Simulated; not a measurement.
# Ni2P2Pr, PBE +U: a self-consistent calculation at fixed positions

Program: an electronic-structure code (development build), plane waves with its own PAW datasets. The cell matches entry 1538580 of the Crystallography Open Database, at 1.001 times its volume per atom.

## Input

Lengths are in Å, energies in eV and positions fractional. Keys for the starting density, mixing and convergence are left out.

```yaml
crystal:
  lattice:
    - [-1.97636384, 1.97636384, 4.74737398]
    - [1.97636384, -1.97636384, 4.74737398]
    - [1.97636384, 1.97636384, -4.74737398]
  atoms:
    - { symbol: Ni, position: [0.75, 0.25, 0.5], spin: 2.0 }
    - { symbol: Ni, position: [0.25, 0.75, 0.5], spin: -2.0 }
    - { symbol: P, position: [0.375, 0.375, 0.0] }
    - { symbol: P, position: [0.625, 0.625, 0.0] }
    - { symbol: Pr, position: [0.0, 0.0, 0.0], spin: 2.0 }
kpoints:
  mp_grid: { grid: [5, 5, 6], shift: [0.5, 0.5, 0.0] }
magnetization:
  spin_polarized: true
scf:
  occupations: { method: cold, width: 0.1099 }
hamiltonian:
  pseudopotentials: { kind: paw }
  xc: pbe
  hubbard:
    projectors: atomic
    sites:
      - { species: Ni, l: d, u_eff: 1.8 }
      - { species: Pr, l: f, u_eff: 2.2 }
basis:
  ecutwfc: 420
```

## Result

- Free energy: -20128.4757 eV per cell, -4025.6951 eV per atom (its zero depends on the PAW datasets)
- Energy extrapolated to zero smearing: -20128.4752 eV per cell
- Valence electrons: 59
- k-points at the start of the run: 48
- Spin: collinear
- Total spin moment of the cell: about 2.0 μB

Electrons near each atom are the smooth valence density's integral over a sphere (radii in Å: Ni 1.38, P 1.39, Pr 1.40). The spheres may overlap, only waves up to 11 Å⁻¹ are summed, and the values aren't ionic charges. The spin moments are the program's own, from other spheres that don't overlap.

| Atom | Electrons | Spin moment, μB |
|---|---|---|
| Ni 1 | 18.07 | -0.02 |
| Ni 2 | 18.07 | -0.02 |
| P 3 | 4.91 | -0.01 |
| P 4 | 4.91 | -0.01 |
| Pr 5 | 10.52 | 1.98 |

Long-wave Fourier components of the smooth valence density, as its integral over the cell times exp(-iG·r), in electrons:

| h k l | d, Å | Re | Im |
|---|---|---|---|
| 1 1 -1 | 4.747 | -23.0 | 0.00 |
| 0 1 0 | 3.649 | 3.61 | 0.00 |
| 0 1 -1 | 3.649 | 3.61 | 0.00 |
| 1 0 0 | 3.649 | 3.61 | 0.00 |
| 1 0 -1 | 3.649 | 3.61 | 0.00 |
| 0 0 1 | 2.795 | -18.4 | 0.00 |
| 1 -1 0 | 2.795 | -18.5 | 0.00 |
| 1 2 -2 | 2.471 | 5.47 | 0.00 |
| 1 2 -1 | 2.471 | 5.47 | 0.00 |
| 2 1 -2 | 2.471 | 5.47 | 0.00 |
| 2 1 -1 | 2.471 | 5.47 | 0.00 |
| 2 0 -1 | 2.409 | 27.9 | 0.00 |
| 0 2 -1 | 2.409 | 27.9 | 0.00 |
| 1 1 0 | 2.409 | 28.0 | 0.00 |

This state isn't known to be the ground state. An open f shell has many self-consistent states, and a run often ends in a higher one.
